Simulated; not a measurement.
# Ca2Mo2I2, PBE0: a self-consistent calculation at fixed positions

Program: an electronic-structure code (development build), plane waves with its own PAW datasets. The cell is a known structure type with other elements put in, at an estimated volume. It was generated, and needn't be a real material.

## Input

Lengths are in Å, energies in eV and positions fractional. Keys for the starting density, mixing and convergence are left out.

```yaml
crystal:
  lattice:
    - [4.228182, 0.0, 0.0]
    - [0.0, 4.228182, 0.0]
    - [0.0, 0.0, 9.286213]
  atoms:
    - { symbol: Ca, position: [0.0, 0.5, 0.16] }
    - { symbol: Ca, position: [0.5, 0.0, 0.84] }
    - { symbol: Mo, position: [0.0, 0.0, 0.0] }
    - { symbol: Mo, position: [0.5, 0.5, 0.0] }
    - { symbol: I, position: [0.0, 0.5, 0.675] }
    - { symbol: I, position: [0.5, 0.0, 0.325] }
kpoints:
  mp_grid: { grid: [3, 3, 1], shift: [0, 0, 0] }
magnetization:
  spin_polarized: false
scf:
  occupations: { method: fermi_dirac }
hamiltonian:
  pseudopotentials: { kind: paw }
  xc: pbe0
basis:
  ecutwfc: 420
```

## Result

The hybrid ran on the mesh above. Its free energy and density were then corrected to a 4×4×2 mesh, by adding the change that a PBE run showed between the two meshes.

- Free energy: -28575.7203 eV per cell, -4762.6200 eV per atom (its zero depends on the PAW datasets)
- Valence electrons: 82
- k-points at the start of the run: 3
- Spin: not polarised

Electrons near each atom are the smooth valence density's integral over a sphere (radii in Å: Ca 1.40, Mo 1.40, I 1.40). The spheres may overlap, only waves up to 11 Å⁻¹ are summed, and the values aren't ionic charges.

| Atom | Electrons |
|---|---|
| Ca 1 | 8.98 |
| Ca 2 | 8.98 |
| Mo 3 | 12.78 |
| Mo 4 | 12.78 |
| I 5 | 15.05 |
| I 6 | 15.05 |

Long-wave Fourier components of the smooth valence density, as its integral over the cell times exp(-iG·r), in electrons:

| h k l | d, Å | Re | Im |
|---|---|---|---|
| 0 0 1 | 9.286 | 21.6 | 0.00 |
| 0 0 2 | 4.643 | -0.41 | 0.00 |
| 0 1 1 | 3.848 | 0.00 | -10.3 |
| 0 1 -1 | 3.848 | 0.00 | 10.3 |
| 1 0 1 | 3.848 | 0.00 | 10.3 |
| 1 0 -1 | 3.848 | 0.00 | -10.3 |
| 0 1 2 | 3.126 | 0.00 | 27.5 |
| 0 1 -2 | 3.126 | 0.00 | -27.5 |
| 1 0 2 | 3.126 | 0.00 | -27.5 |
| 1 0 -2 | 3.126 | 0.00 | 27.5 |
| 0 0 3 | 3.095 | 25.1 | 0.00 |
| 1 1 0 | 2.990 | -15.9 | 0.00 |
| 1 -1 0 | 2.990 | -15.9 | 0.00 |
| 1 1 1 | 2.846 | 17.4 | 0.00 |

This state isn't known to be the ground state.
